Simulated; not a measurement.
# Sn2Co2S8Cu4, r2SCAN: a self-consistent calculation at fixed positions

Program: an electronic-structure code (development build), plane waves with its own PAW datasets. The cell is a slab in vacuum. It was generated, and needn't be a real material.

## Input

Lengths are in Å, energies in eV and positions fractional. Keys for the starting density, mixing and convergence are left out.

```yaml
crystal:
  lattice:
    - [5.504807, 0.0, 0.0]
    - [3.252047, 5.930671, 0.0]
    - [0.0, 0.0, 18.406768]
  atoms:
    - { symbol: Sn, position: [0.406618, 0.1639, 0.12481] }
    - { symbol: Sn, position: [0.16646, 0.553104, 0.39537] }
    - { symbol: Co, position: [0.79242, 0.385758, 0.258113] }
    - { symbol: Co, position: [0.556312, 0.755622, 0.53643] }
    - { symbol: S, position: [0.290828, 0.847599, 0.092681] }
    - { symbol: S, position: [0.082938, 0.222968, 0.363557] }
    - { symbol: S, position: [0.000809, 0.478634, 0.157406] }
    - { symbol: S, position: [0.779482, 0.861989, 0.433624] }
    - { symbol: S, position: [0.699111, 0.065761, 0.231201] }
    - { symbol: S, position: [0.463989, 0.451221, 0.506735] }
    - { symbol: S, position: [0.62169, 0.276927, 0.019019] }
    - { symbol: S, position: [0.411795, 0.664786, 0.287582] }
    - { symbol: Cu, position: [0.09484, 0.74662, 0.195222] }
    - { symbol: Cu, position: [0.891329, 0.146459, 0.468948] }
    - { symbol: Cu, position: [0.695567, 0.596385, 0.058148] }
    - { symbol: Cu, position: [0.462488, 0.946993, 0.324645] }
kpoints:
  mp_grid: { grid: [4, 3, 1], shift: [0.5, 0.5, 0.0] }
magnetization:
  spin_polarized: false
scf:
  occupations: { method: fermi_dirac }
  lower_state_search: "off"
hamiltonian:
  pseudopotentials: { kind: paw }
  xc: r2scan
basis:
  ecutwfc: 500
```

## Result

- Free energy: -56109.1587 eV per cell, -3506.8224 eV per atom (its zero depends on the PAW datasets)
- Energy extrapolated to zero smearing: -56108.8798 eV per cell
- Valence electrons: 186
- k-points at the start of the run: 6
- Spin: not polarised

Electrons near each atom are the smooth valence density's integral over a sphere (radii in Å: Sn 1.40, Co 1.39, S 1.32, Cu 1.40). The spheres may overlap, only waves up to 11 Å⁻¹ are summed, and the values aren't ionic charges.

| Atom | Electrons |
|---|---|
| Sn 1 | 12.29 |
| Sn 2 | 12.28 |
| Co 3 | 16.55 |
| Co 4 | 15.95 |
| S 5 | 5.31 |
| S 6 | 5.42 |
| S 7 | 5.53 |
| S 8 | 5.44 |
| S 9 | 5.38 |
| S 10 | 5.28 |
| S 11 | 5.10 |
| S 12 | 5.53 |
| Cu 13 | 18.71 |
| Cu 14 | 18.35 |
| Cu 15 | 18.46 |
| Cu 16 | 18.77 |

Long-wave Fourier components of the smooth valence density, as its integral over the cell times exp(-iG·r), in electrons:

| h k l | d, Å | Re | Im |
|---|---|---|---|
| 0 0 1 | 18.407 | -23.1 | -103 |
| 0 0 2 | 9.203 | 10.9 | -9.12 |
| 0 0 3 | 6.136 | -19.8 | -13.4 |
| 0 1 0 | 5.931 | -5.33 | 16.4 |
| 0 1 1 | 5.645 | -11.7 | 1.27 |
| 0 1 -1 | 5.645 | -22.2 | -1.44 |
| 1 1 0 | 5.146 | 2.12 | -24.4 |
| 0 1 2 | 4.985 | 10.6 | 12.2 |
| 0 1 -2 | 4.985 | -17.2 | -13.0 |
| 1 1 1 | 4.956 | -11.8 | 7.12 |
| 1 1 -1 | 4.956 | -5.05 | 1.58 |
| 1 0 0 | 4.827 | -13.4 | 18.9 |
| 1 0 1 | 4.669 | -4.50 | -4.65 |
| 1 0 -1 | 4.669 | -1.87 | 3.28 |

This state isn't known to be the ground state.
